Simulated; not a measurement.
# Nd2K2S8, r2SCAN: a self-consistent calculation at fixed positions

Program: an electronic-structure code (development build), plane waves with its own PAW datasets. The cell is a known structure type with other elements put in, at an estimated volume. It was generated, and needn't be a real material.

## Input

Lengths are in Å, energies in eV and positions fractional. Keys for the starting density, mixing and convergence are left out.

```yaml
crystal:
  lattice:
    - [6.342136, 0.0, 0.0]
    - [0.0, 6.342136, 0.0]
    - [0.0, 0.0, 8.020542]
  atoms:
    - { symbol: Nd, position: [0.25, 0.25, 0.5] }
    - { symbol: Nd, position: [0.75, 0.75, 0.5] }
    - { symbol: K, position: [0.25, 0.25, 0.0] }
    - { symbol: K, position: [0.75, 0.75, 0.0] }
    - { symbol: S, position: [0.60778, 0.10778, 0.28475] }
    - { symbol: S, position: [0.39222, 0.60778, 0.28475] }
    - { symbol: S, position: [0.89222, 0.39222, 0.28475] }
    - { symbol: S, position: [0.10778, 0.89222, 0.28475] }
    - { symbol: S, position: [0.60778, 0.39222, 0.71525] }
    - { symbol: S, position: [0.39222, 0.89222, 0.71525] }
    - { symbol: S, position: [0.89222, 0.10778, 0.71525] }
    - { symbol: S, position: [0.10778, 0.60778, 0.71525] }
kpoints:
  mp_grid: { grid: [3, 3, 3], shift: [0.5, 0.5, 0.0] }
magnetization:
  spin_polarized: false
scf:
  occupations: { method: fermi_dirac, width: 0.075 }
  lower_state_search: standard
hamiltonian:
  pseudopotentials: { kind: paw }
  xc: r2scan
basis:
  ecutwfc: 500
```

## Result

- Free energy: -25030.0767 eV per cell, -2085.8397 eV per atom (its zero depends on the PAW datasets)
- Energy extrapolated to zero smearing: -25029.7941 eV per cell
- Valence electrons: 94
- k-points at the start of the run: 14 (the crystal's symmetry wasn't imposed)
- Spin: not polarised

Electrons near each atom are the smooth valence density's integral over a sphere (radii in Å: Nd 1.40, K 1.40, S 1.32). The spheres may overlap, only waves up to 11 Å⁻¹ are summed, and the values aren't ionic charges.

| Atom | Electrons |
|---|---|
| Nd 1 | 11.35 |
| Nd 2 | 11.35 |
| K 3 | 7.82 |
| K 4 | 7.82 |
| S 5 | 5.11 |
| S 6 | 5.11 |
| S 7 | 5.11 |
| S 8 | 5.11 |
| S 9 | 5.11 |
| S 10 | 5.11 |
| S 11 | 5.11 |
| S 12 | 5.11 |

Long-wave Fourier components of the smooth valence density, as its integral over the cell times exp(-iG·r), in electrons:

| h k l | d, Å | Re | Im |
|---|---|---|---|
| 0 0 1 | 8.021 | -17.6 | 0.00 |
| 1 1 0 | 4.485 | -19.1 | 0.00 |
| 1 -1 0 | 4.485 | 19.1 | 0.00 |
| 0 0 2 | 4.010 | 2.64 | 0.00 |
| 1 1 1 | 3.914 | 2.26 | 0.00 |
| 1 1 -1 | 3.914 | 2.26 | 0.00 |
| 1 -1 1 | 3.914 | -2.25 | 0.00 |
| 1 -1 -1 | 3.914 | -2.25 | 0.00 |
| 0 2 0 | 3.171 | -19.3 | 0.00 |
| 2 0 0 | 3.171 | -19.3 | 0.00 |
| 1 1 2 | 2.989 | -29.9 | 0.00 |
| 1 1 -2 | 2.989 | -29.9 | 0.00 |
| 1 -1 2 | 2.989 | 29.9 | 0.00 |
| 1 -1 -2 | 2.989 | 29.9 | 0.00 |

This state isn't known to be the ground state.
